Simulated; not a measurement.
# MnO4In2, PBEsol: a self-consistent calculation at fixed positions

Program: an electronic-structure code (development build), plane waves with its own PAW datasets. The cell is a known structure type with other elements put in, at an estimated volume. It was generated, and needn't be a real material.

## Input

Lengths are in Å, energies in eV and positions fractional. Keys for the starting density, mixing and convergence are left out.

```yaml
crystal:
  lattice:
    - [0.0, 4.00407305, 0.0]
    - [4.00407305, 0.0, 0.0]
    - [2.00203652, 2.00203652, -6.11185362]
  atoms:
    - { symbol: Mn, position: [0.0, 0.0, 0.0] }
    - { symbol: O, position: [0.5, 0.0, 0.0] }
    - { symbol: O, position: [0.0, 0.5, 0.0] }
    - { symbol: In, position: [0.3529, 0.3529, 0.2942] }
    - { symbol: In, position: [0.6471, 0.6471, 0.7058] }
    - { symbol: O, position: [0.75, 0.25, 0.5] }
    - { symbol: O, position: [0.25, 0.75, 0.5] }
kpoints:
  mp_grid: { grid: [5, 5, 3], shift: [0.5, 0.5, 0.0] }
magnetization:
  spin_polarized: false
scf:
  occupations: { method: fermi_dirac }
  lower_state_search: "off"
hamiltonian:
  pseudopotentials: { kind: paw }
  xc: pbesol
basis:
  ecutwfc: 420
```

## Result

- Free energy: -17158.8247 eV per cell, -2451.2607 eV per atom (its zero depends on the PAW datasets)
- Energy extrapolated to zero smearing: -17158.7111 eV per cell
- Valence electrons: 65
- k-points at the start of the run: 24
- Spin: not polarised

Electrons near each atom are the smooth valence density's integral over a sphere (radii in Å: Mn 1.40, O 0.95, In 1.40). The spheres may overlap, only waves up to 11 Å⁻¹ are summed, and the values aren't ionic charges.

| Atom | Electrons |
|---|---|
| Mn 1 | 14.64 |
| O 2 | 5.54 |
| O 3 | 5.54 |
| In 4 | 11.14 |
| In 5 | 11.14 |
| O 6 | 5.50 |
| O 7 | 5.50 |

Long-wave Fourier components of the smooth valence density, as its integral over the cell times exp(-iG·r), in electrons:

| h k l | d, Å | Re | Im |
|---|---|---|---|
| 0 0 1 | 6.112 | 7.21 | 0.00 |
| 0 1 0 | 3.805 | 0.94 | 0.00 |
| 0 1 1 | 3.805 | 0.94 | 0.00 |
| 1 0 0 | 3.805 | 0.94 | 0.00 |
| 1 0 1 | 3.805 | 0.94 | 0.00 |
| 0 0 2 | 3.056 | 15.5 | 0.00 |
| 0 1 2 | 2.856 | 23.3 | 0.00 |
| 0 1 -1 | 2.856 | 23.3 | 0.00 |
| 1 0 2 | 2.856 | 23.3 | 0.00 |
| 1 0 -1 | 2.856 | 23.3 | 0.00 |
| 1 1 1 | 2.831 | 7.09 | 0.00 |
| 1 -1 0 | 2.831 | 7.09 | 0.00 |
| 1 1 0 | 2.569 | 5.84 | 0.00 |
| 1 1 2 | 2.569 | 5.84 | 0.00 |

This state isn't known to be the ground state.
